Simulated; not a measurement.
# Si2S2Co2, a composed functional: a self-consistent calculation at fixed positions

Program: an electronic-structure code (development build), plane waves with its own PAW datasets. The cell is a known structure type with other elements put in, at an estimated volume. It was generated, and needn't be a real material.

## Input

Lengths are in Å, energies in eV and positions fractional. Keys for the starting density, mixing and convergence are left out.

```yaml
crystal:
  lattice:
    - [3.38755879, 0.0, 0.0]
    - [0.0, 3.38755879, 0.0]
    - [0.0, 0.0, 7.70073113]
  atoms:
    - { symbol: Si, position: [0.0, 0.0, 0.0] }
    - { symbol: Si, position: [0.5, 0.5, 0.0] }
    - { symbol: S, position: [0.0, 0.5, 0.622] }
    - { symbol: S, position: [0.5, 0.0, 0.378] }
    - { symbol: Co, position: [0.0, 0.5, 0.271] }
    - { symbol: Co, position: [0.5, 0.0, 0.729] }
kpoints:
  mp_grid: { grid: [5, 5, 3], shift: [0.5, 0.5, 0.5] }
magnetization:
  spin_polarized: false
scf:
  occupations: { method: methfessel_paxton, width: 0.1584 }
  lower_state_search: "off"
hamiltonian:
  pseudopotentials: { kind: paw }
  xc: { exchange: slater, correlation: vwn5 }
basis:
  ecutwfc: 420
```

## Result

- Free energy: -13081.6787 eV per cell, -2180.2798 eV per atom (its zero depends on the PAW datasets)
- Energy extrapolated to zero smearing: -13081.6808 eV per cell
- Valence electrons: 54
- k-points at the start of the run: 12
- Spin: not polarised

Electrons near each atom are the smooth valence density's integral over a sphere (radii in Å: Si 1.40, S 1.32, Co 1.39). The spheres may overlap, only waves up to 11 Å⁻¹ are summed, and the values aren't ionic charges.

| Atom | Electrons |
|---|---|
| Si 1 | 3.66 |
| Si 2 | 3.66 |
| S 3 | 5.15 |
| S 4 | 5.15 |
| Co 5 | 16.50 |
| Co 6 | 16.50 |

Long-wave Fourier components of the smooth valence density, as its integral over the cell times exp(-iG·r), in electrons:

| h k l | d, Å | Re | Im |
|---|---|---|---|
| 0 0 1 | 7.701 | -5.27 | 0.00 |
| 0 0 2 | 3.850 | -23.1 | 0.00 |
| 0 1 1 | 3.101 | 0.00 | 21.6 |
| 0 1 -1 | 3.101 | 0.00 | -21.6 |
| 1 0 1 | 3.101 | 0.00 | -21.6 |
| 1 0 -1 | 3.101 | 0.00 | 21.6 |
| 0 0 3 | 2.567 | 12.6 | 0.00 |
| 0 1 2 | 2.543 | 0.00 | -2.30 |
| 0 1 -2 | 2.543 | 0.00 | 2.30 |
| 1 0 2 | 2.543 | 0.00 | 2.30 |
| 1 0 -2 | 2.543 | 0.00 | -2.30 |
| 1 1 0 | 2.395 | -24.3 | 0.00 |
| 1 -1 0 | 2.395 | -24.3 | 0.00 |
| 1 1 1 | 2.287 | 5.25 | 0.00 |

This state isn't known to be the ground state.
